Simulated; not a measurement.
# PtF6Zn, r2SCAN: a self-consistent calculation at fixed positions

Program: an electronic-structure code (development build), plane waves with its own PAW datasets. The cell matches entry 1536605 of the Crystallography Open Database, at 0.962 times its volume per atom.

## Input

Lengths are in Å, energies in eV and positions fractional. Keys for the starting density, mixing and convergence are left out.

```yaml
crystal:
  lattice:
    - [2.45766997, 1.41893428, 4.54685723]
    - [-2.45766997, 1.41893428, 4.54685723]
    - [0.0, -2.83786855, 4.54685723]
  atoms:
    - { symbol: Pt, position: [0.0, 0.0, 0.0] }
    - { symbol: F, position: [0.234, 0.644, 0.867] }
    - { symbol: F, position: [0.867, 0.234, 0.644] }
    - { symbol: F, position: [0.644, 0.867, 0.234] }
    - { symbol: F, position: [0.766, 0.356, 0.133] }
    - { symbol: F, position: [0.133, 0.766, 0.356] }
    - { symbol: F, position: [0.356, 0.133, 0.766] }
    - { symbol: Zn, position: [0.5, 0.5, 0.5] }
kpoints:
  mp_grid: { grid: [5, 5, 5], shift: [0.5, 0.5, 0.5] }
magnetization:
  spin_polarized: false
scf:
  occupations: { method: fermi_dirac }
  lower_state_search: "off"
hamiltonian:
  pseudopotentials: { kind: paw }
  xc: r2scan
basis:
  ecutwfc: 500
```

## Result

- Free energy: -20718.4427 eV per cell, -2589.8053 eV per atom (its zero depends on the PAW datasets)
- Energy extrapolated to zero smearing: -20718.4427 eV per cell
- Valence electrons: 72
- k-points at the start of the run: 23
- Spin: not polarised

Electrons near each atom are the smooth valence density's integral over a sphere (radii in Å: Pt 1.40, F 0.96, Zn 1.40). The spheres may overlap, only waves up to 11 Å⁻¹ are summed, and the values aren't ionic charges.

| Atom | Electrons |
|---|---|
| Pt 1 | 18.27 |
| F 2 | 6.83 |
| F 3 | 6.83 |
| F 4 | 6.83 |
| F 5 | 6.83 |
| F 6 | 6.83 |
| F 7 | 6.83 |
| Zn 8 | 12.17 |

Long-wave Fourier components of the smooth valence density, as its integral over the cell times exp(-iG·r), in electrons:

| h k l | d, Å | Re | Im |
|---|---|---|---|
| 1 1 1 | 4.547 | 2.77 | 0.00 |
| 0 1 0 | 4.064 | 5.44 | 0.00 |
| 1 0 0 | 4.064 | 5.44 | 0.00 |
| 0 0 1 | 4.064 | 5.44 | 0.00 |
| 0 1 1 | 3.611 | 27.4 | 0.00 |
| 1 1 0 | 3.611 | 27.4 | 0.00 |
| 1 0 1 | 3.611 | 27.4 | 0.00 |
| 1 2 1 | 2.661 | 11.8 | 0.00 |
| 2 1 1 | 2.661 | 11.8 | 0.00 |
| 1 1 2 | 2.661 | 11.8 | 0.00 |
| 0 1 -1 | 2.458 | 3.18 | 0.00 |
| 1 0 -1 | 2.458 | 3.18 | 0.00 |
| 1 -1 0 | 2.458 | 3.18 | 0.00 |
| 1 2 2 | 2.297 | -0.91 | 0.00 |

This state isn't known to be the ground state.
